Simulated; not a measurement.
# Eu2C4, r2SCAN +U: a self-consistent calculation at fixed positions

Program: an electronic-structure code (development build), plane waves with its own PAW datasets. The cell matches entry 4324731 of the Crystallography Open Database, at 1.042 times its volume per atom.

## Input

Lengths are in Å, energies in eV and positions fractional. Keys for the starting density, mixing and convergence are left out.

```yaml
crystal:
  lattice:
    - [-2.10335715, 2.10335715, 3.35894071]
    - [4.2067143, -4.2067143, 6.71788142]
    - [2.10335715, 2.10335715, -3.35894071]
  atoms:
    - { symbol: Eu, position: [0.0, 0.0, 0.0] }
    - { symbol: Eu, position: [0.0, 0.5, 0.0] }
    - { symbol: C, position: [0.412, 0.206, 0.0] }
    - { symbol: C, position: [0.412, 0.706, 0.0] }
    - { symbol: C, position: [0.588, 0.294, 0.0] }
    - { symbol: C, position: [0.588, 0.794, 0.0] }
kpoints:
  mp_grid: { grid: [5, 3, 6], shift: [0.5, 0.5, 0.0] }
magnetization:
  spin_polarized: true
scf:
  occupations: { method: fermi_dirac }
hamiltonian:
  pseudopotentials: { kind: paw }
  xc: r2scan
  hubbard:
    projectors: all-electron-ortho-atomic
    sites: [{ species: Eu, l: f, u_eff: 4.31 }]
basis:
  ecutwfc: 500
```

## Result

- Free energy: -18566.8030 eV per cell, -3094.4672 eV per atom (its zero depends on the PAW datasets)
- Energy extrapolated to zero smearing: -18566.8007 eV per cell
- Valence electrons: 50
- k-points at the start of the run: 46
- Spin: collinear
- Total spin moment of the cell: about 14.0 μB

Electrons near each atom are the smooth valence density's integral over a sphere (radii in Å: Eu 1.40, C 1.06). The spheres may overlap, only waves up to 11 Å⁻¹ are summed, and the values aren't ionic charges. The spin moments are the program's own, from other spheres that don't overlap.

| Atom | Electrons | Spin moment, μB |
|---|---|---|
| Eu 1 | 14.76 | 6.85 |
| Eu 2 | 14.76 | 6.85 |
| C 3 | 4.41 | -0.01 |
| C 4 | 4.41 | -0.01 |
| C 5 | 4.41 | -0.01 |
| C 6 | 4.41 | -0.01 |

Long-wave Fourier components of the smooth valence density, as its integral over the cell times exp(-iG·r), in electrons:

| h k l | d, Å | Re | Im |
|---|---|---|---|
| 0 2 0 | 3.565 | 12.8 | 0.00 |
| 0 2 -1 | 3.565 | 12.8 | 0.00 |
| 1 0 0 | 3.565 | 12.8 | 0.00 |
| 1 0 -1 | 3.565 | 12.8 | 0.00 |
| 1 2 -1 | 3.359 | 25.9 | 0.00 |
| 0 0 1 | 2.975 | 29.3 | 0.00 |
| 1 -2 0 | 2.975 | 29.3 | 0.00 |
| 0 4 -1 | 2.227 | 16.9 | 0.00 |
| 1 2 0 | 2.227 | 16.9 | 0.00 |
| 1 2 -2 | 2.227 | 16.9 | 0.00 |
| 2 0 -1 | 2.227 | 16.9 | 0.00 |
| 1 -2 1 | 2.103 | 18.8 | 0.00 |
| 1 -2 -1 | 2.103 | 18.8 | 0.00 |
| 1 4 -2 | 1.977 | 12.2 | 0.00 |

This state isn't known to be the ground state.
